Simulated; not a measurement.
# Si2I6, r2SCAN: a self-consistent calculation at fixed positions

Program: an electronic-structure code (development build), plane waves with its own PAW datasets. The cell is a known structure type with other elements put in, at an estimated volume. It was generated, and needn't be a real material.

## Input

Lengths are in Å, energies in eV and positions fractional. Keys for the starting density, mixing and convergence are left out.

```yaml
crystal:
  lattice:
    - [7.075836, 0.0, 0.0]
    - [-3.537918, 6.127857, 0.0]
    - [0.0, 0.0, 7.453672]
  atoms:
    - { symbol: Si, position: [0.3333, 0.6667, 0.25] }
    - { symbol: Si, position: [0.6666, 0.3333, 0.75] }
    - { symbol: I, position: [0.0393, 0.357, 0.25] }
    - { symbol: I, position: [0.6823, 0.0393, 0.75] }
    - { symbol: I, position: [0.643, 0.6823, 0.25] }
    - { symbol: I, position: [0.9607, 0.643, 0.75] }
    - { symbol: I, position: [0.3177, 0.9607, 0.25] }
    - { symbol: I, position: [0.357, 0.3177, 0.75] }
kpoints:
  mp_grid: { grid: [3, 3, 3], shift: [0.0, 0.0, 0.5] }
magnetization:
  spin_polarized: false
scf:
  occupations: { method: fermi_dirac }
  lower_state_search: "off"
hamiltonian:
  pseudopotentials: { kind: paw }
  xc: r2scan
basis:
  ecutwfc: 500
```

## Result

- Free energy: -46441.0512 eV per cell, -5805.1314 eV per atom (its zero depends on the PAW datasets)
- Energy extrapolated to zero smearing: -46440.9327 eV per cell
- Valence electrons: 110
- k-points at the start of the run: 10
- Spin: not polarised

Electrons near each atom are the smooth valence density's integral over a sphere (radii in Å: Si 1.40, I 1.40). The spheres may overlap, only waves up to 11 Å⁻¹ are summed, and the values aren't ionic charges.

| Atom | Electrons |
|---|---|
| Si 1 | 4.57 |
| Si 2 | 4.57 |
| I 3 | 15.31 |
| I 4 | 15.31 |
| I 5 | 15.31 |
| I 6 | 15.31 |
| I 7 | 15.31 |
| I 8 | 15.31 |

Long-wave Fourier components of the smooth valence density, as its integral over the cell times exp(-iG·r), in electrons:

| h k l | d, Å | Re | Im |
|---|---|---|---|
| 0 1 0 | 6.128 | -4.86 | 0.00 |
| 1 0 0 | 6.128 | -4.86 | 0.00 |
| 1 -1 0 | 6.128 | -4.86 | 0.00 |
| 0 1 1 | 4.734 | 14.1 | 0.00 |
| 0 1 -1 | 4.734 | -14.1 | 0.00 |
| 1 0 1 | 4.734 | -14.1 | 0.00 |
| 1 0 -1 | 4.734 | 14.1 | 0.00 |
| 1 -1 1 | 4.734 | 14.1 | 0.00 |
| 1 -1 -1 | 4.734 | -14.1 | 0.00 |
| 0 0 2 | 3.727 | -74.1 | 0.00 |
| 1 1 0 | 3.538 | -29.6 | 0.00 |
| 1 -2 0 | 3.538 | -29.6 | 0.00 |
| 2 -1 0 | 3.538 | -29.6 | 0.00 |
| 1 1 1 | 3.196 | -52.9 | 0.00 |

This state isn't known to be the ground state.
